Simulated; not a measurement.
# Ba2NiTeO6, r2SCAN: a self-consistent calculation at fixed positions

Program: an electronic-structure code (development build), plane waves with its own PAW datasets. The cell is a known structure type with other elements put in, at an estimated volume. It was generated, and needn't be a real material.

## Input

Lengths are in Å, energies in eV and positions fractional. Keys for the starting density, mixing and convergence are left out.

```yaml
crystal:
  lattice:
    - [0.0, 4.097408, 4.097408]
    - [4.097408, 0.0, 4.097408]
    - [4.097408, 4.097408, 0.0]
  atoms:
    - { symbol: Ba, position: [0.25, 0.25, 0.25] }
    - { symbol: Ba, position: [0.75, 0.75, 0.75] }
    - { symbol: Ni, position: [0.0, 0.0, 0.0] }
    - { symbol: Te, position: [0.5, 0.5, 0.5] }
    - { symbol: O, position: [0.731, 0.269, 0.269] }
    - { symbol: O, position: [0.269, 0.731, 0.269] }
    - { symbol: O, position: [0.269, 0.731, 0.731] }
    - { symbol: O, position: [0.731, 0.269, 0.731] }
    - { symbol: O, position: [0.269, 0.269, 0.731] }
    - { symbol: O, position: [0.731, 0.731, 0.269] }
kpoints:
  mp_grid: { grid: [4, 4, 4], shift: [0.0, 0.0, 0.0] }
magnetization:
  spin_polarized: false
scf:
  occupations: { method: fermi_dirac }
  lower_state_search: "off"
hamiltonian:
  pseudopotentials: { kind: paw }
  xc: r2scan
basis:
  ecutwfc: 500
```

## Result

- Free energy: -28184.1211 eV per cell, -2818.4121 eV per atom (its zero depends on the PAW datasets)
- Energy extrapolated to zero smearing: -28184.0514 eV per cell
- Valence electrons: 90
- k-points at the start of the run: 8
- Spin: not polarised

Electrons near each atom are the smooth valence density's integral over a sphere (radii in Å: Ba 1.40, Ni 1.38, Te 1.40, O 0.95). The spheres may overlap, only waves up to 11 Å⁻¹ are summed, and the values aren't ionic charges.

| Atom | Electrons |
|---|---|
| Ba 1 | 7.38 |
| Ba 2 | 7.38 |
| Ni 3 | 17.11 |
| Te 4 | 15.66 |
| O 5 | 5.78 |
| O 6 | 5.78 |
| O 7 | 5.78 |
| O 8 | 5.78 |
| O 9 | 5.78 |
| O 10 | 5.78 |

Long-wave Fourier components of the smooth valence density, as the integral over the cell of the density times exp(-iG·r), in electrons:

| h k l | d, Å | Re | Im |
|---|---|---|---|
| 0 0 1 | 4.731 | -0.37 | 0.00 |
| 0 1 0 | 4.731 | -0.37 | 0.00 |
| 1 0 0 | 4.731 | -0.37 | 0.00 |
| 1 1 1 | 4.731 | -0.37 | 0.00 |
| 0 1 1 | 4.097 | 26.4 | 0.00 |
| 1 0 1 | 4.097 | 26.4 | 0.00 |
| 1 1 0 | 4.097 | 26.4 | 0.00 |
| 0 1 -1 | 2.897 | 20.1 | 0.00 |
| 1 0 -1 | 2.897 | 20.1 | 0.00 |
| 1 1 2 | 2.897 | 20.1 | 0.00 |
| 1 2 1 | 2.897 | 20.1 | 0.00 |
| 1 -1 0 | 2.897 | 20.1 | 0.00 |
| 2 1 1 | 2.897 | 20.1 | 0.00 |
| 0 1 2 | 2.471 | 5.43 | 0.00 |

This state isn't known to be the ground state. Spin polarisation was switched off, and a magnetic state may lie much lower.
